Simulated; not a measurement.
# Cd2I3, PBE: a self-consistent calculation at fixed positions

Program: an electronic-structure code (development build), plane waves with its own PAW datasets. The cell is a crystal's, with a point defect. It was generated, and needn't be a real material.

## Input

Lengths are in Å, energies in eV and positions fractional. Keys for the starting density, mixing and convergence are left out.

```yaml
crystal:
  lattice:
    - [4.354629, 0.014028, -0.044908]
    - [-2.165166, 3.652762, 0.041756]
    - [-0.144785, 0.071858, 13.694752]
  atoms:
    - { symbol: Cd, position: [0.335068, 0.685267, 0.006396] }
    - { symbol: Cd, position: [0.645135, 0.325001, 0.513184] }
    - { symbol: I, position: [0.384334, 0.70678, 0.371805] }
    - { symbol: I, position: [0.679737, 0.394751, 0.860756] }
    - { symbol: I, position: [0.018148, 0.011082, 0.139468] }
kpoints:
  mp_grid: { grid: [5, 5, 2], shift: [0.0, 0.0, 0.5] }
magnetization:
  spin_polarized: false
scf:
  occupations: { method: fermi_dirac, width: 0.0408 }
  lower_state_search: "off"
hamiltonian:
  pseudopotentials: { kind: paw }
  xc: pbe
basis:
  ecutwfc: 420
```

## Result

- Free energy: -39048.9401 eV per cell, -7809.7880 eV per atom (its zero depends on the PAW datasets)
- Energy extrapolated to zero smearing: -39048.9268 eV per cell
- Valence electrons: 91
- k-points at the start of the run: 25
- Spin: not polarised

Electrons near each atom are the smooth valence density's integral over a sphere (radii in Å: Cd 1.40, I 1.40). The spheres may overlap, only waves up to 11 Å⁻¹ are summed, and the values aren't ionic charges.

| Atom | Electrons |
|---|---|
| Cd 1 | 18.46 |
| Cd 2 | 18.51 |
| I 3 | 15.05 |
| I 4 | 15.04 |
| I 5 | 15.05 |

Long-wave Fourier components of the smooth valence density, as its integral over the cell times exp(-iG·r), in electrons:

| h k l | d, Å | Re | Im |
|---|---|---|---|
| 0 0 1 | 13.692 | 9.76 | -11.1 |
| 0 0 2 | 6.846 | 30.0 | 10.8 |
| 0 0 3 | 4.564 | -12.8 | -6.75 |
| 1 0 0 | 3.753 | -19.2 | 0.48 |
| 1 -1 0 | 3.731 | -11.3 | -2.93 |
| 0 1 0 | 3.660 | -13.5 | 3.69 |
| 1 0 -1 | 3.631 | 28.0 | -6.44 |
| 1 -1 -1 | 3.621 | -10.5 | 18.0 |
| 1 0 1 | 3.608 | -4.35 | -20.2 |
| 1 -1 1 | 3.579 | 24.3 | 3.27 |
| 0 1 1 | 3.545 | 18.9 | 0.11 |
| 0 1 -1 | 3.526 | -9.85 | 27.7 |
| 0 0 4 | 3.423 | -4.17 | -7.83 |
| 1 -1 -2 | 3.309 | -14.7 | 16.6 |

This state isn't known to be the ground state.
